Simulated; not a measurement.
# YPd2Sn, PBE with spin-orbit coupling: a self-consistent calculation at fixed positions

Program: an electronic-structure code (development build), plane waves with its own PAW datasets. The cell is strained, with displaced atoms. It was generated, and needn't be a real material.

## Input

Lengths are in Å, energies in eV and positions fractional. Keys for the starting density, mixing and convergence are left out.

```yaml
crystal:
  lattice:
    - [-0.011865, 3.262042, 3.222085]
    - [3.234596, -0.061814, 3.272034]
    - [3.124271, 3.201665, 0.048512]
  atoms:
    - { symbol: "Y", position: [0.493218, 0.480897, 0.514777] }
    - { symbol: Pd, position: [0.266215, 0.237605, 0.235797], spin: 1, spin_axis: [0.69836, 0.71566, 0.01084] }
    - { symbol: Pd, position: [0.758198, 0.754101, 0.738995], spin: 1, spin_axis: [0.69836, 0.71566, 0.01084] }
    - { symbol: Sn, position: [0.002506, 0.991736, 0.996793] }
kpoints:
  mp_grid: { grid: [5, 5, 5], shift: [0.5, 0.5, 0.0] }
magnetization:
  noncollinear: true
  spin_orbit: true
scf:
  occupations: { method: fermi_dirac }
hamiltonian:
  pseudopotentials: { kind: paw_fr }
  xc: pbe
basis:
  ecutwfc: 420
```

## Result

- Free energy: -23828.1568 eV per cell, -5957.0392 eV per atom (its zero depends on the PAW datasets)
- Energy extrapolated to zero smearing: -23828.1284 eV per cell
- Valence electrons: 61
- k-points at the start of the run: 125
- Spin: spinor wavefunctions, with every site's spin moment under 0.01 μB

Electrons near each atom are the smooth valence density's integral over a sphere (radii in Å: Y 1.40, Pd 1.40, Sn 1.40). The spheres may overlap, only waves up to 11 Å⁻¹ are summed, and the values aren't ionic charges.

| Atom | Electrons |
|---|---|
| Y 1 | 9.25 |
| Pd 2 | 17.56 |
| Pd 3 | 17.56 |
| Sn 4 | 12.53 |

Long-wave Fourier components of the smooth valence density, as the integral over the cell of the density times exp(-iG·r), in electrons:

| h k l | d, Å | Re | Im |
|---|---|---|---|
| 0 1 0 | 3.808 | 4.48 | -0.27 |
| 1 0 0 | 3.729 | 2.34 | -0.39 |
| 1 1 1 | 3.712 | 2.03 | 0.05 |
| 0 0 1 | 3.636 | 3.31 | 0.82 |
| 1 0 1 | 3.261 | -10.3 | -0.32 |
| 1 1 0 | 3.222 | -10.3 | 2.51 |
| 0 1 1 | 3.183 | -10.1 | -1.80 |
| 1 -1 0 | 2.322 | 27.9 | -2.56 |
| 1 2 1 | 2.300 | 27.5 | 2.32 |
| 2 1 1 | 2.292 | 27.6 | -0.21 |
| 0 1 -1 | 2.291 | 27.4 | 0.00 |
| 1 1 2 | 2.236 | 26.6 | 2.24 |
| 1 0 -1 | 2.230 | 26.4 | -2.43 |
| 1 -1 1 | 1.986 | 1.44 | 0.24 |

This state isn't known to be the ground state.
